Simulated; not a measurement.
# KAlS2O8, a composed functional: a self-consistent calculation at fixed positions

Program: an electronic-structure code (development build), plane waves with its own PAW datasets. The cell is a known structure type with other elements put in, at an estimated volume, with no exact symmetry. It was generated, and needn't be a real material.

## Input

Lengths are in Å, energies in eV and positions fractional. Keys for the starting density, mixing and convergence are left out.

```yaml
crystal:
  lattice:
    - [4.70939639, 0.01335337, -0.03771691]
    - [-2.3431337, 4.05796912, 0.0458683]
    - [-0.06379631, 0.05275393, 7.92349904]
  atoms:
    - { symbol: K, position: [0.925505, 0.939266, 0.003423] }
    - { symbol: Al, position: [0.019533, 0.970159, 0.490516] }
    - { symbol: S, position: [0.319165, 0.684395, 0.229067] }
    - { symbol: S, position: [0.727225, 0.328977, 0.793673] }
    - { symbol: O, position: [0.321562, 0.678019, 0.01679] }
    - { symbol: O, position: [0.671599, 0.306755, 0.990386] }
    - { symbol: O, position: [0.292975, 0.287329, 0.317133] }
    - { symbol: O, position: [0.631608, 0.965832, 0.319678] }
    - { symbol: O, position: [0.982852, 0.671102, 0.310707] }
    - { symbol: O, position: [0.376197, 0.358758, 0.682154] }
    - { symbol: O, position: [0.989092, 0.653166, 0.648175] }
    - { symbol: O, position: [0.714375, 0.978532, 0.695642] }
kpoints:
  mp_grid: { grid: [5, 5, 3], shift: [0.5, 0.0, 0.0] }
magnetization:
  spin_polarized: false
scf:
  occupations: { method: fermi_dirac }
  lower_state_search: "off"
hamiltonian:
  pseudopotentials: { kind: paw }
  xc: { exchange: { slater: 0.78, b88: 0.22 }, correlation: pbesol }
basis:
  ecutwfc: 420
```

## Result

- Free energy: -8156.4882 eV per cell, -679.7073 eV per atom (its zero depends on the PAW datasets)
- Energy extrapolated to zero smearing: -8156.4688 eV per cell
- Valence electrons: 72
- k-points at the start of the run: 38
- Spin: not polarised

Electrons near each atom are the smooth valence density's integral over a sphere (radii in Å: K 1.40, Al 1.40, S 1.32, O 0.95). The spheres may overlap, only waves up to 11 Å⁻¹ are summed, and the values aren't ionic charges.

| Atom | Electrons |
|---|---|
| K 1 | 7.97 |
| Al 2 | 2.48 |
| S 3 | 6.87 |
| S 4 | 6.37 |
| O 5 | 5.55 |
| O 6 | 5.64 |
| O 7 | 5.50 |
| O 8 | 5.69 |
| O 9 | 5.63 |
| O 10 | 5.39 |
| O 11 | 5.58 |
| O 12 | 5.46 |

Long-wave Fourier components of the smooth valence density, as the integral over the cell of the density times exp(-iG·r), in electrons:

| h k l | d, Å | Re | Im |
|---|---|---|---|
| 0 0 1 | 7.922 | 4.63 | -1.17 |
| 1 0 0 | 4.085 | 0.65 | 3.96 |
| 0 1 0 | 4.064 | 0.07 | 3.91 |
| 1 -1 0 | 4.064 | -1.55 | 0.52 |
| 0 0 2 | 3.961 | -7.97 | -0.52 |
| 1 -1 -1 | 3.647 | -5.75 | 0.78 |
| 1 0 -1 | 3.642 | 7.21 | 2.84 |
| 0 1 1 | 3.636 | 7.26 | -1.42 |
| 1 0 1 | 3.620 | -9.30 | 3.09 |
| 0 1 -1 | 3.597 | -4.88 | 2.21 |
| 1 -1 1 | 3.586 | 0.69 | 2.89 |
| 1 -1 -2 | 2.866 | -0.78 | -0.52 |
| 0 1 2 | 2.856 | 5.44 | 4.03 |
| 1 0 -2 | 2.854 | 4.52 | 2.59 |

This state isn't known to be the ground state.
